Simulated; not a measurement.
# S16Nb7Na8, a composed functional: a self-consistent calculation at fixed positions

Program: an electronic-structure code (development build), plane waves with its own PAW datasets. The cell is a crystal's, with a point defect. It was generated, and needn't be a real material.

## Input

Lengths are in Å, energies in eV and positions fractional. Keys for the starting density, mixing and convergence are left out.

```yaml
crystal:
  lattice:
    - [4.869989, 2.898339, -0.023448]
    - [-3.127269, 5.589887, 0.000126]
    - [-0.050709, -0.028963, 14.103879]
  atoms:
    - { symbol: S, position: [0.161249, 0.248436, 0.14306] }
    - { symbol: S, position: [0.134907, 0.734124, 0.137453] }
    - { symbol: S, position: [0.65714, 0.994313, 0.153066] }
    - { symbol: S, position: [0.654237, 0.484087, 0.144667] }
    - { symbol: S, position: [0.337264, 0.490334, 0.651284] }
    - { symbol: S, position: [0.390835, 0.016372, 0.636637] }
    - { symbol: S, position: [0.824124, 0.242504, 0.644034] }
    - { symbol: S, position: [0.83197, 0.739036, 0.63784] }
    - { symbol: S, position: [0.198809, 0.251764, 0.353755] }
    - { symbol: S, position: [0.160915, 0.74709, 0.361355] }
    - { symbol: S, position: [0.652293, 0.992764, 0.352979] }
    - { symbol: S, position: [0.693553, 0.506199, 0.357763] }
    - { symbol: S, position: [0.33269, 0.505813, 0.859861] }
    - { symbol: S, position: [0.317749, 0.998654, 0.850368] }
    - { symbol: S, position: [0.839635, 0.254994, 0.857574] }
    - { symbol: S, position: [0.861371, 0.762626, 0.85677] }
    - { symbol: Nb, position: [0.986534, 0.015029, 0.256764] }
    - { symbol: Nb, position: [0.990503, 0.490413, 0.244911] }
    - { symbol: Nb, position: [0.517055, 0.748473, 0.24584] }
    - { symbol: Nb, position: [0.515046, 0.22175, 0.24737] }
    - { symbol: Nb, position: [0.020387, 0.995153, 0.742246] }
    - { symbol: Nb, position: [0.999295, 0.508928, 0.752631] }
    - { symbol: Nb, position: [0.496647, 0.232978, 0.752942] }
    - { symbol: Na, position: [0.995863, 0.991273, 0.998753] }
    - { symbol: Na, position: [0.036982, 0.468271, 0.992031] }
    - { symbol: Na, position: [0.479345, 0.773766, 0.997412] }
    - { symbol: Na, position: [0.47872, 0.252027, 0.996687] }
    - { symbol: Na, position: [0.994919, 0.99516, 0.501847] }
    - { symbol: Na, position: [0.003129, 0.509009, 0.495928] }
    - { symbol: Na, position: [0.5187, 0.743382, 0.496814] }
    - { symbol: Na, position: [0.473883, 0.256347, 0.499683] }
kpoints:
  mp_grid: { grid: [3, 3, 2], shift: [0.0, 0.0, 0.5] }
magnetization:
  spin_polarized: false
scf:
  occupations: { method: fermi_dirac, width: 0.0278 }
  lower_state_search: "off"
hamiltonian:
  pseudopotentials: { kind: paw }
  xc: { exchange: r2scan, correlation: pbe }
basis:
  ecutwfc: 500
```

## Result

- Free energy: -58379.5485 eV per cell, -1883.2112 eV per atom (its zero depends on the PAW datasets)
- Energy extrapolated to zero smearing: -58379.5375 eV per cell
- Valence electrons: 259
- k-points at the start of the run: 9
- Spin: not polarised

Electrons near each atom are the smooth valence density's integral over a sphere (radii in Å: S 1.32, Nb 1.40, Na 1.40). The spheres may overlap, only waves up to 11 Å⁻¹ are summed, and the values aren't ionic charges.

| Atom | Electrons |
|---|---|
| S 1 | 5.76 |
| S 2 | 5.62 |
| S 3 | 6.12 |
| S 4 | 5.79 |
| S 5 | 5.59 |
| S 6 | 5.63 |
| S 7 | 5.70 |
| S 8 | 5.59 |
| S 9 | 5.76 |
| S 10 | 5.60 |
| S 11 | 5.96 |
| S 12 | 5.72 |
| S 13 | 5.59 |
| S 14 | 5.74 |
| S 15 | 5.67 |
| S 16 | 5.63 |
| Nb 17 | 11.74 |
| Nb 18 | 11.85 |
| Nb 19 | 11.85 |
| Nb 20 | 12.16 |
| Nb 21 | 11.63 |
| Nb 22 | 11.67 |
| Nb 23 | 11.82 |
| Na 24 | 8.44 |
| Na 25 | 8.50 |
| Na 26 | 8.36 |
| Na 27 | 8.41 |
| Na 28 | 8.38 |
| Na 29 | 8.45 |
| Na 30 | 8.43 |
| Na 31 | 8.48 |

Long-wave Fourier components of the smooth valence density, as its integral over the cell times exp(-iG·r), in electrons:

| h k l | d, Å | Re | Im |
|---|---|---|---|
| 0 0 1 | 14.104 | -0.06 | -12.2 |
| 0 0 2 | 7.052 | -32.2 | 1.20 |
| 0 1 0 | 6.403 | 3.05 | -12.4 |
| 0 1 1 | 5.831 | 8.50 | -2.56 |
| 0 1 -1 | 5.830 | -8.91 | -1.60 |
| 1 0 0 | 5.665 | 10.1 | -1.46 |
| 1 0 -1 | 5.272 | -4.33 | -14.8 |
| 1 0 1 | 5.242 | 6.59 | 5.42 |
| 0 1 2 | 4.741 | -3.38 | 9.99 |
| 0 1 -2 | 4.740 | -1.47 | 11.5 |
| 0 0 3 | 4.701 | -0.99 | 12.0 |
| 1 0 -2 | 4.434 | -10.4 | -8.22 |
| 1 0 2 | 4.399 | -5.76 | -4.14 |
| 1 1 0 | 4.300 | -8.10 | 12.5 |

This state isn't known to be the ground state.
